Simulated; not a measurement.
# MgSiNi3ErB6, r2SCAN: a self-consistent calculation at fixed positions

Program: an electronic-structure code (development build), plane waves with its own PAW datasets. The cell is a stack of two films. It was generated, and needn't be a real material.

## Input

Lengths are in Å, energies in eV and positions fractional. Keys for the starting density, mixing and convergence are left out.

```yaml
crystal:
  lattice:
    - [4.144059, 0.00474, 0.007276]
    - [-0.00474, -4.116701, -0.001039]
    - [0.015591, 0.002226, 8.757968]
  atoms:
    - { symbol: Mg, position: [0.258624, 0.872623, 0.112185] }
    - { symbol: Si, position: [0.747571, 0.374181, 0.333636] }
    - { symbol: Ni, position: [0.762181, 0.858248, 0.336806] }
    - { symbol: Ni, position: [0.251139, 0.357017, 0.333777] }
    - { symbol: Ni, position: [0.74722, 0.365256, 0.10886] }
    - { symbol: Er, position: [0.196058, 0.378783, 0.655989] }
    - { symbol: B, position: [0.692545, 0.870309, 0.751019] }
    - { symbol: B, position: [0.698696, 0.870633, 0.55592] }
    - { symbol: B, position: [0.684252, 0.579273, 0.903454] }
    - { symbol: B, position: [0.699647, 0.176571, 0.894219] }
    - { symbol: B, position: [0.400669, 0.880673, 0.896386] }
    - { symbol: B, position: [0.980224, 0.875157, 0.89517] }
kpoints:
  mp_grid: { grid: [4, 5, 2], shift: [0.5, 0.0, 0.5] }
magnetization:
  spin_polarized: false
scf:
  occupations: { method: fermi_dirac }
  lower_state_search: standard
hamiltonian:
  pseudopotentials: { kind: paw }
  xc: r2scan
basis:
  ecutwfc: 500
```

## Result

- Free energy: -33134.9622 eV per cell, -2761.2469 eV per atom (its zero depends on the PAW datasets)
- Energy extrapolated to zero smearing: -33134.7069 eV per cell
- Valence electrons: 108
- k-points at the start of the run: 20
- Spin: not polarised

Electrons near each atom are the smooth valence density's integral over a sphere (radii in Å: Mg 1.40, Si 1.40, Ni 1.38, Er 1.40, B 1.15). The spheres may overlap, only waves up to 11 Å⁻¹ are summed, and the values aren't ionic charges.

| Atom | Electrons |
|---|---|
| Mg 1 | 9.19 |
| Si 2 | 5.03 |
| Ni 3 | 18.22 |
| Ni 4 | 17.96 |
| Ni 5 | 18.06 |
| Er 6 | 19.85 |
| B 7 | 3.42 |
| B 8 | 2.71 |
| B 9 | 3.50 |
| B 10 | 3.51 |
| B 11 | 3.48 |
| B 12 | 3.41 |

Long-wave Fourier components of the smooth valence density, as its integral over the cell times exp(-iG·r), in electrons:

| h k l | d, Å | Re | Im |
|---|---|---|---|
| 0 0 1 | 8.758 | -4.04 | -22.5 |
| 0 0 2 | 4.379 | -16.4 | -3.23 |
| 1 0 0 | 4.144 | 3.59 | -0.22 |
| 0 1 0 | 4.117 | -13.6 | -14.2 |
| 1 0 1 | 3.751 | 10.4 | 16.4 |
| 1 0 -1 | 3.741 | -19.2 | 11.0 |
| 0 1 -1 | 3.726 | 1.94 | 5.64 |
| 0 1 1 | 3.725 | 5.55 | -0.50 |
| 1 0 2 | 3.015 | -10.9 | 3.43 |
| 1 0 -2 | 3.005 | 6.01 | 10.4 |
| 0 1 -2 | 3.000 | 18.1 | -10.5 |
| 0 1 2 | 2.999 | -10.7 | 17.7 |
| 1 -1 0 | 2.924 | 12.3 | 15.5 |
| 0 0 3 | 2.919 | 29.5 | -11.1 |

This state isn't known to be the ground state.
